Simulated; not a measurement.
# SmO2, LDA +U with spin-orbit coupling: a self-consistent calculation at fixed positions

Program: an electronic-structure code (development build), plane waves with its own PAW datasets. The cell is a known structure type with other elements put in, then strained and with its atoms displaced. It was generated, and needn't be a real material.

## Input

Lengths are in Å, energies in eV and positions fractional. Keys for the starting density, mixing and convergence are left out.

```yaml
crystal:
  lattice:
    - [-0.014311, 2.84334, 2.908517]
    - [2.891899, 0.020285, 2.873921]
    - [3.006987, 2.923833, -0.094804]
  atoms:
    - { symbol: Sm, position: [0.988106, 0.966948, 0.00489], spin: 5, spin_axis: [0.71677, 0.69695, -0.0226] }
    - { symbol: O, position: [0.258418, 0.227153, 0.22813] }
    - { symbol: O, position: [0.7601, 0.774628, 0.728803] }
kpoints:
  mp_grid: { grid: [5, 5, 5], shift: [0.0, 0.5, 0.0] }
magnetization:
  noncollinear: true
  spin_orbit: true
scf:
  occupations: { method: fermi_dirac, width: 0.0203 }
hamiltonian:
  pseudopotentials: { kind: paw_fr }
  xc: lda
  hubbard:
    projectors: all-electron-ortho-atomic
    sites: [{ species: Sm, l: f, u_eff: 3.57 }]
basis:
  ecutwfc: 420
```

## Result

- Free energy: -9168.0111 eV per cell, -3056.0037 eV per atom (its zero depends on the PAW datasets)
- Energy extrapolated to zero smearing: -9168.0094 eV per cell
- Valence electrons: 28
- k-points at the start of the run: 125
- Spin: spinor wavefunctions
- Total spin moment of the cell: about (2.0, 2.2, -2.6) μB

Electrons near each atom are the smooth valence density's integral over a sphere (radii in Å: Sm 1.40, O 0.95). The spheres may overlap, only waves up to 11 Å⁻¹ are summed, and the values aren't ionic charges. The spin moments are the program's own, under a smooth weight round each atom that overlaps its neighbours', so an atom can show some of a neighbour's spin and they needn't add up to the total.

| Atom | Electrons | Spin moment (x, y, z), μB |
|---|---|---|
| Sm 1 | 13.50 | 2.40, 2.67, -3.10 |
| O 2 | 5.47 | -0.23, -0.26, 0.31 |
| O 3 | 5.47 | -0.23, -0.26, 0.31 |

Eigenvalues of the Hubbard occupation matrices (spin and orbital together):

- Sm 1 4f: 0.01 0.01 0.01 0.01 0.01 0.01 0.03 0.04 0.13 0.98 0.98 0.99 0.99 0.99

Long-wave Fourier components of the smooth valence density, as its integral over the cell times exp(-iG·r), in electrons:

| h k l | d, Å | Re | Im |
|---|---|---|---|
| 0 0 1 | 3.485 | 9.82 | -0.31 |
| 1 0 0 | 3.359 | 9.53 | 0.71 |
| 1 1 1 | 3.340 | 7.67 | 2.25 |
| 0 1 0 | 3.309 | 10.6 | 1.94 |
| 0 1 1 | 2.953 | -0.33 | 0.36 |
| 1 1 0 | 2.936 | -0.60 | 2.93 |
| 1 0 1 | 2.872 | -0.42 | -0.31 |
| 1 0 -1 | 2.129 | 11.9 | -0.65 |
| 1 1 2 | 2.095 | 11.4 | 2.47 |
| 0 1 -1 | 2.073 | 11.4 | 0.40 |
| 1 2 1 | 2.038 | 10.4 | 2.69 |
| 2 1 1 | 2.033 | 10.9 | 1.74 |
| 1 -1 0 | 2.025 | 11.1 | -0.99 |
| 0 1 2 | 1.818 | 3.39 | 0.45 |

This state isn't known to be the ground state. An open f shell has many self-consistent states, and a run often ends in a higher one.
